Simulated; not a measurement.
# Cl4Se4Nb2, PBE: a self-consistent calculation at fixed positions

Program: an electronic-structure code (development build), plane waves with its own PAW datasets. The cell matches entry 1522780 of the Crystallography Open Database, at 1.029 times its volume per atom.

## Input

Lengths are in Å, energies in eV and positions fractional. Keys for the starting density, mixing and convergence are left out.

```yaml
crystal:
  lattice:
    - [6.410601, 0.0, 0.0]
    - [-3.200939, 5.772277, 0.0]
    - [-2.668698, 1.804609, 6.584424]
  atoms:
    - { symbol: Cl, position: [0.5747, 0.3522, 0.2157] }
    - { symbol: Cl, position: [0.4253, 0.6478, 0.7843] }
    - { symbol: Se, position: [0.9165, 0.1049, 0.6679] }
    - { symbol: Se, position: [0.0835, 0.8951, 0.3321] }
    - { symbol: Cl, position: [0.1603, 0.5113, 0.2164] }
    - { symbol: Cl, position: [0.8397, 0.4887, 0.7836] }
    - { symbol: Se, position: [0.2673, 0.0465, 0.8542] }
    - { symbol: Se, position: [0.7327, 0.9535, 0.1458] }
    - { symbol: Nb, position: [0.129, 0.2601, 0.9997] }
    - { symbol: Nb, position: [0.871, 0.7399, 0.0003] }
kpoints:
  mp_grid: { grid: [4, 3, 3], shift: [0.0, 0.0, 0.0] }
magnetization:
  spin_polarized: false
scf:
  occupations: { method: cold, width: 0.0284 }
  lower_state_search: "off"
hamiltonian:
  pseudopotentials: { kind: paw }
  xc: pbe
basis:
  ecutwfc: 420
```

## Result

- Free energy: -35308.2597 eV per cell, -3530.8260 eV per atom (its zero depends on the PAW datasets)
- Energy extrapolated to zero smearing: -35308.2597 eV per cell
- Valence electrons: 118
- k-points at the start of the run: 19
- Spin: not polarised

Electrons near each atom are the smooth valence density's integral over a sphere (radii in Å: Cl 1.28, Se 1.40, Nb 1.40). The spheres may overlap, only waves up to 11 Å⁻¹ are summed, and the values aren't ionic charges.

| Atom | Electrons |
|---|---|
| Cl 1 | 6.23 |
| Cl 2 | 6.23 |
| Se 3 | 15.07 |
| Se 4 | 15.07 |
| Cl 5 | 6.23 |
| Cl 6 | 6.23 |
| Se 7 | 15.11 |
| Se 8 | 15.11 |
| Nb 9 | 11.27 |
| Nb 10 | 11.27 |

Long-wave Fourier components of the smooth valence density, as the integral over the cell of the density times exp(-iG·r), in electrons:

| h k l | d, Å | Re | Im |
|---|---|---|---|
| 0 0 1 | 6.584 | 30.6 | 0.00 |
| 0 1 0 | 5.567 | 29.4 | 0.00 |
| 1 0 0 | 5.474 | 31.4 | 0.00 |
| 1 -1 -1 | 5.266 | 13.4 | 0.00 |
| 1 -1 0 | 5.036 | 24.4 | 0.00 |
| 0 1 1 | 4.944 | 13.5 | 0.00 |
| 1 0 -1 | 4.744 | -6.12 | 0.00 |
| 1 0 1 | 3.822 | 4.13 | 0.00 |
| 0 1 -1 | 3.786 | -11.3 | 0.00 |
| 1 -1 -2 | 3.562 | -32.5 | 0.00 |
| 1 -1 1 | 3.354 | 5.92 | 0.00 |
| 1 1 0 | 3.299 | 6.14 | 0.00 |
| 1 -2 -1 | 3.293 | 3.88 | 0.00 |
| 0 0 2 | 3.292 | -17.3 | 0.00 |

This state isn't known to be the ground state.
